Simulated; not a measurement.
# Sn2N4S4C4, PBEsol: a self-consistent calculation at fixed positions

Program: an electronic-structure code (development build), plane waves with its own PAW datasets. The cell is strained, with displaced atoms. It was generated, and needn't be a real material.

## Input

Lengths are in Å, energies in eV and positions fractional. Keys for the starting density, mixing and convergence are left out.

```yaml
crystal:
  lattice:
    - [5.782343, -0.049566, -0.014094]
    - [-0.334954, 4.987186, -0.038508]
    - [1.890116, 1.259666, 10.113842]
  atoms:
    - { symbol: Sn, position: [0.181542, 0.187671, 0.262563] }
    - { symbol: Sn, position: [0.801114, 0.835869, 0.749601] }
    - { symbol: "N", position: [0.775075, 0.066079, 0.908037] }
    - { symbol: "N", position: [0.212771, 0.896483, 0.09794] }
    - { symbol: "N", position: [0.39507, 0.858184, 0.353797] }
    - { symbol: "N", position: [0.601535, 0.130997, 0.64214] }
    - { symbol: S, position: [0.86926, 0.734024, 0.398027] }
    - { symbol: S, position: [0.136854, 0.264286, 0.592851] }
    - { symbol: C, position: [0.594218, 0.806836, 0.380526] }
    - { symbol: C, position: [0.426405, 0.188022, 0.624607] }
    - { symbol: C, position: [0.74048, 0.19134, 0.993277] }
    - { symbol: C, position: [0.233678, 0.797766, 0.994145] }
    - { symbol: S, position: [0.708292, 0.370955, 0.126103] }
    - { symbol: S, position: [0.260006, 0.620861, 0.88489] }
kpoints:
  mp_grid: { grid: [3, 4, 2], shift: [0.5, 0.5, 0.5] }
magnetization:
  spin_polarized: false
scf:
  occupations: { method: fermi_dirac }
  lower_state_search: "off"
hamiltonian:
  pseudopotentials: { kind: paw }
  xc: pbesol
basis:
  ecutwfc: 420
```

## Result

- Free energy: -17935.1655 eV per cell, -1281.0833 eV per atom (its zero depends on the PAW datasets)
- Energy extrapolated to zero smearing: -17935.1655 eV per cell
- Valence electrons: 88
- k-points at the start of the run: 12
- Spin: not polarised

Electrons near each atom are the smooth valence density's integral over a sphere (radii in Å: Sn 1.40, N 1.02, S 1.32, C 1.06). The spheres may overlap, only waves up to 11 Å⁻¹ are summed, and the values aren't ionic charges.

| Atom | Electrons |
|---|---|
| Sn 1 | 11.94 |
| Sn 2 | 12.12 |
| N 3 | 5.49 |
| N 4 | 5.20 |
| N 5 | 5.07 |
| N 6 | 5.47 |
| S 7 | 5.49 |
| S 8 | 5.29 |
| C 9 | 4.39 |
| C 10 | 4.83 |
| C 11 | 4.87 |
| C 12 | 4.91 |
| S 13 | 5.45 |
| S 14 | 5.89 |

Long-wave Fourier components of the smooth valence density, as its integral over the cell times exp(-iG·r), in electrons:

| h k l | d, Å | Re | Im |
|---|---|---|---|
| 0 0 1 | 10.128 | 2.09 | -0.38 |
| 1 0 0 | 5.663 | 2.34 | 0.48 |
| 1 0 1 | 5.394 | -14.2 | -0.55 |
| 0 0 2 | 5.064 | -10.7 | 2.01 |
| 0 1 0 | 4.950 | 20.2 | 0.46 |
| 0 1 1 | 4.668 | -7.91 | 3.46 |
| 1 0 -1 | 4.589 | 20.5 | 1.46 |
| 0 1 -1 | 4.255 | 5.57 | -0.32 |
| 1 0 2 | 4.186 | -5.47 | 0.64 |
| 1 -1 0 | 3.917 | 5.14 | 2.10 |
| 0 1 2 | 3.768 | -22.8 | 1.21 |
| 1 -1 1 | 3.700 | -18.0 | -0.66 |
| 1 -1 -1 | 3.609 | -2.97 | 0.27 |
| 1 1 1 | 3.596 | -4.29 | 1.45 |

This state isn't known to be the ground state.
